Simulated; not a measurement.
# Pt6As2, PBE: a self-consistent calculation at fixed positions

Program: an electronic-structure code (development build), plane waves with its own PAW datasets. The cell is a known structure type with other elements put in, then strained and with its atoms displaced. It was generated, and needn't be a real material.

## Input

Lengths are in Å, energies in eV and positions fractional. Keys for the starting density, mixing and convergence are left out.

```yaml
crystal:
  lattice:
    - [4.368844, 0.047264, -0.047569]
    - [-2.14349, 3.722008, -0.007462]
    - [-0.083537, -0.063361, 7.575044]
  atoms:
    - { symbol: Pt, position: [0.057709, 0.011914, 0.165986] }
    - { symbol: Pt, position: [0.964452, 0.979397, 0.763318] }
    - { symbol: As, position: [0.426104, 0.709908, 0.277263] }
    - { symbol: As, position: [0.711971, 0.400188, 0.719162] }
    - { symbol: Pt, position: [0.353807, 0.702275, 0.562158] }
    - { symbol: Pt, position: [0.644604, 0.322128, 0.403235] }
    - { symbol: Pt, position: [0.297441, 0.638926, 0.996503] }
    - { symbol: Pt, position: [0.672794, 0.33424, 0.050136] }
kpoints:
  mp_grid: { grid: [5, 5, 3], shift: [0.5, 0.5, 0.5] }
magnetization:
  spin_polarized: false
scf:
  occupations: { method: fermi_dirac }
  lower_state_search: "off"
hamiltonian:
  pseudopotentials: { kind: paw }
  xc: pbe
basis:
  ecutwfc: 420
```

## Result

- Free energy: -84847.5931 eV per cell, -10605.9491 eV per atom (its zero depends on the PAW datasets)
- Energy extrapolated to zero smearing: -84847.5174 eV per cell
- Valence electrons: 138
- k-points at the start of the run: 38
- Spin: not polarised

Electrons near each atom are the smooth valence density's integral over a sphere (radii in Å: Pt 1.40, As 1.40). The spheres may overlap, only waves up to 11 Å⁻¹ are summed, and the values aren't ionic charges.

| Atom | Electrons |
|---|---|
| Pt 1 | 17.25 |
| Pt 2 | 17.16 |
| As 3 | 15.19 |
| As 4 | 14.72 |
| Pt 5 | 17.24 |
| Pt 6 | 17.25 |
| Pt 7 | 17.50 |
| Pt 8 | 17.46 |

Long-wave Fourier components of the smooth valence density, as its integral over the cell times exp(-iG·r), in electrons:

| h k l | d, Å | Re | Im |
|---|---|---|---|
| 0 0 1 | 7.573 | 8.02 | -5.75 |
| 1 0 0 | 3.808 | -13.8 | 3.27 |
| 0 0 2 | 3.787 | -3.18 | -13.6 |
| 0 1 0 | 3.745 | -10.5 | 4.48 |
| 1 -1 0 | 3.738 | -8.33 | -3.12 |
| 1 0 -1 | 3.440 | 21.7 | -15.5 |
| 0 1 -1 | 3.379 | 3.07 | -2.32 |
| 1 0 1 | 3.366 | 3.82 | 8.60 |
| 1 -1 -1 | 3.366 | 3.29 | -3.76 |
| 1 -1 1 | 3.338 | 8.94 | 1.09 |
| 0 1 1 | 3.335 | 3.42 | -4.21 |
| 1 0 -2 | 2.722 | -11.2 | -2.91 |
| 0 1 -2 | 2.684 | -22.4 | 3.94 |
| 1 -1 -2 | 2.674 | -23.5 | 6.99 |

This state isn't known to be the ground state.
